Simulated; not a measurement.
# S8Au2Lu4, a composed functional: a self-consistent calculation at fixed positions

Program: an electronic-structure code (development build), plane waves with its own PAW datasets. The cell is a known structure type with other elements put in, then strained and with its atoms displaced. It was generated, and needn't be a real material.

## Input

Lengths are in Å, energies in eV and positions fractional. Keys for the starting density, mixing and convergence are left out.

```yaml
crystal:
  lattice:
    - [-5.610842, -0.070894, 4.397623]
    - [5.508369, 0.015975, 4.26649]
    - [0.00201, 6.819344, 4.288978]
  atoms:
    - { symbol: S, position: [0.958912, 0.528028, 0.76825] }
    - { symbol: S, position: [0.288753, 0.742238, 0.220901] }
    - { symbol: S, position: [0.251916, 0.207781, 0.257491] }
    - { symbol: S, position: [0.480354, 0.525979, 0.753289] }
    - { symbol: Au, position: [0.014236, 0.029636, 0.985769] }
    - { symbol: Au, position: [0.721642, 0.236934, 0.479026] }
    - { symbol: Lu, position: [0.948721, 0.852387, 0.482684] }
    - { symbol: Lu, position: [0.272026, 0.381383, 0.55709] }
    - { symbol: Lu, position: [0.579337, 0.164768, 0.94353] }
    - { symbol: Lu, position: [0.160017, 0.563907, 0.027842] }
    - { symbol: S, position: [0.76346, 0.067132, 0.234899] }
    - { symbol: S, position: [0.351642, 0.031479, 0.813189] }
    - { symbol: S, position: [0.872458, 0.016774, 0.691392] }
    - { symbol: S, position: [0.737712, 0.570646, 0.301245] }
kpoints:
  mp_grid: { grid: [3, 3, 3], shift: [0.5, 0.0, 0.5] }
magnetization:
  spin_polarized: false
scf:
  occupations: { method: fermi_dirac }
  lower_state_search: "off"
hamiltonian:
  pseudopotentials: { kind: paw }
  xc: { exchange: { pbe: 0.39, slater: 0.61 }, correlation: vwn5 }
basis:
  ecutwfc: 420
```

## Result

- Free energy: -91630.7802 eV per cell, -6545.0557 eV per atom (its zero depends on the PAW datasets)
- Energy extrapolated to zero smearing: -91630.6377 eV per cell
- Valence electrons: 186
- k-points at the start of the run: 14
- Spin: not polarised

Electrons near each atom are the smooth valence density's integral over a sphere (radii in Å: S 1.32, Au 1.40, Lu 1.40). The spheres may overlap, only waves up to 11 Å⁻¹ are summed, and the values aren't ionic charges.

| Atom | Electrons |
|---|---|
| S 1 | 5.33 |
| S 2 | 5.34 |
| S 3 | 5.35 |
| S 4 | 5.30 |
| Au 5 | 17.90 |
| Au 6 | 17.90 |
| Lu 7 | 23.02 |
| Lu 8 | 22.67 |
| Lu 9 | 22.88 |
| Lu 10 | 22.74 |
| S 11 | 5.29 |
| S 12 | 5.55 |
| S 13 | 5.43 |
| S 14 | 5.33 |

Long-wave Fourier components of the smooth valence density, as its integral over the cell times exp(-iG·r), in electrons:

| h k l | d, Å | Re | Im |
|---|---|---|---|
| 0 0 1 | 6.846 | 0.31 | 8.35 |
| 1 0 0 | 6.219 | 23.3 | -7.93 |
| 1 0 1 | 6.122 | -3.96 | -25.9 |
| 0 1 0 | 6.059 | 6.64 | -26.8 |
| 0 1 1 | 6.058 | 21.8 | 0.10 |
| 1 -1 0 | 5.558 | 0.18 | 1.84 |
| 1 -1 -1 | 4.348 | -39.2 | -1.26 |
| 1 1 1 | 4.331 | -8.42 | -9.93 |
| 1 -1 1 | 4.283 | -37.1 | 6.95 |
| 1 0 -1 | 3.843 | -9.55 | -5.84 |
| 0 1 -1 | 3.782 | -4.86 | 0.29 |
| 0 1 2 | 3.781 | 12.7 | 7.51 |
| 1 0 2 | 3.775 | -2.98 | -13.9 |
| 1 1 0 | 3.681 | 18.1 | 68.6 |

This state isn't known to be the ground state.
